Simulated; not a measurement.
# Se, a composed functional: a self-consistent calculation at fixed positions

Program: an electronic-structure code (development build), plane waves with its own PAW datasets. The cell is a known structure type with other elements put in, at an estimated volume. It was generated, and needn't be a real material.

## Input

Lengths are in Å, energies in eV and positions fractional. Keys for the starting density, mixing and convergence are left out.

```yaml
crystal:
  lattice:
    - [0.0, 2.147862, 2.147862]
    - [2.147862, 0.0, 2.147862]
    - [2.147862, 2.147862, 0.0]
  atoms:
    - { symbol: Se, position: [0.0, 0.0, 0.0] }
kpoints:
  mp_grid: { grid: [4, 4, 4], shift: [0, 0, 0] }
magnetization:
  spin_polarized: false
scf:
  occupations: { method: fermi_dirac }
hamiltonian:
  pseudopotentials: { kind: paw }
  xc:
    exchange: pbe
    correlation: pbe
    exx: { coeff: 0.32, omega: 0.186 }
basis:
  ecutwfc: 420
```

## Result

The hybrid ran on the mesh above. Its free energy and density were then corrected to a 7×7×7 mesh, by adding the change that a PBE run showed between the two meshes.

- Free energy: -5469.8327 eV per cell, -5469.8327 eV per atom (its zero depends on the PAW datasets)
- Valence electrons: 16
- k-points at the start of the run: 8
- Spin: not polarised

Electrons near each atom are the smooth valence density's integral over a sphere (radii in Å: Se 1.40). The spheres may overlap, only waves up to 11 Å⁻¹ are summed, and the values aren't ionic charges.

| Atom | Electrons |
|---|---|
| Se 1 | 14.71 |

Long-wave Fourier components of the smooth valence density, as its integral over the cell times exp(-iG·r), in electrons:

| h k l | d, Å | Re | Im |
|---|---|---|---|
| 0 0 1 | 2.480 | 9.38 | 0.00 |
| 0 1 0 | 2.480 | 9.38 | 0.00 |
| 1 0 0 | 2.480 | 9.38 | 0.00 |
| 1 1 1 | 2.480 | 9.38 | 0.00 |
| 0 1 1 | 2.148 | 8.29 | 0.00 |
| 1 0 1 | 2.148 | 8.29 | 0.00 |
| 1 1 0 | 2.148 | 8.29 | 0.00 |
| 0 1 -1 | 1.519 | 5.75 | 0.00 |
| 1 0 -1 | 1.519 | 5.75 | 0.00 |
| 1 1 2 | 1.519 | 5.75 | 0.00 |
| 1 2 1 | 1.519 | 5.75 | 0.00 |
| 1 -1 0 | 1.519 | 5.75 | 0.00 |
| 2 1 1 | 1.519 | 5.75 | 0.00 |
| 0 1 2 | 1.295 | 4.63 | 0.00 |

This state isn't known to be the ground state.
